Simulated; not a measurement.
# TeTh, r2SCAN: a self-consistent calculation at fixed positions

Program: an electronic-structure code (development build), plane waves with its own PAW datasets. The cell is a known structure type with other elements put in, then strained and with its atoms displaced. It was generated, and needn't be a real material.

## Input

Lengths are in Å, energies in eV and positions fractional. Keys for the starting density, mixing and convergence are left out.

```yaml
crystal:
  lattice:
    - [-0.002629, 3.108953, 3.155186]
    - [3.130306, 0.04888, 3.103677]
    - [3.140697, 3.067835, 0.03849]
  atoms:
    - { symbol: Te, position: [0.487887, 0.500338, 0.483158] }
    - { symbol: Th, position: [0.986412, 0.990011, 0.014718] }
kpoints:
  mp_grid: { grid: [5, 5, 5], shift: [0.0, 0.5, 0.5] }
magnetization:
  spin_polarized: false
scf:
  occupations: { method: fermi_dirac }
  lower_state_search: "off"
hamiltonian:
  pseudopotentials: { kind: paw }
  xc: r2scan
basis:
  ecutwfc: 500
```

## Result

- Free energy: -20241.6324 eV per cell, -10120.8162 eV per atom (its zero depends on the PAW datasets)
- Energy extrapolated to zero smearing: -20241.6158 eV per cell
- Valence electrons: 28
- k-points at the start of the run: 63
- Spin: not polarised

Electrons near each atom are the smooth valence density's integral over a sphere (radii in Å: Te 1.40, Th 1.40). The spheres may overlap, only waves up to 11 Å⁻¹ are summed, and the values aren't ionic charges.

| Atom | Electrons |
|---|---|
| Te 1 | 14.42 |
| Th 2 | 8.59 |

Long-wave Fourier components of the smooth valence density, as its integral over the cell times exp(-iG·r), in electrons:

| h k l | d, Å | Re | Im |
|---|---|---|---|
| 1 0 0 | 3.620 | -5.62 | -0.38 |
| 1 1 1 | 3.616 | -5.46 | -1.67 |
| 0 0 1 | 3.556 | -5.61 | -1.64 |
| 0 1 0 | 3.540 | -5.66 | 0.35 |
| 0 1 1 | 3.137 | 13.8 | 0.88 |
| 1 1 0 | 3.109 | 13.6 | 1.32 |
| 1 0 1 | 3.063 | 13.3 | 1.69 |
| 2 1 1 | 2.215 | 8.21 | 1.96 |
| 1 0 -1 | 2.213 | 8.45 | 0.08 |
| 1 2 1 | 2.204 | 8.30 | 1.40 |
| 1 1 2 | 2.194 | 8.06 | 1.85 |
| 1 -1 0 | 2.189 | 8.28 | 0.56 |
| 0 1 -1 | 2.151 | 7.98 | -0.49 |
| 1 -1 -1 | 1.892 | -4.72 | 0.22 |

This state isn't known to be the ground state.
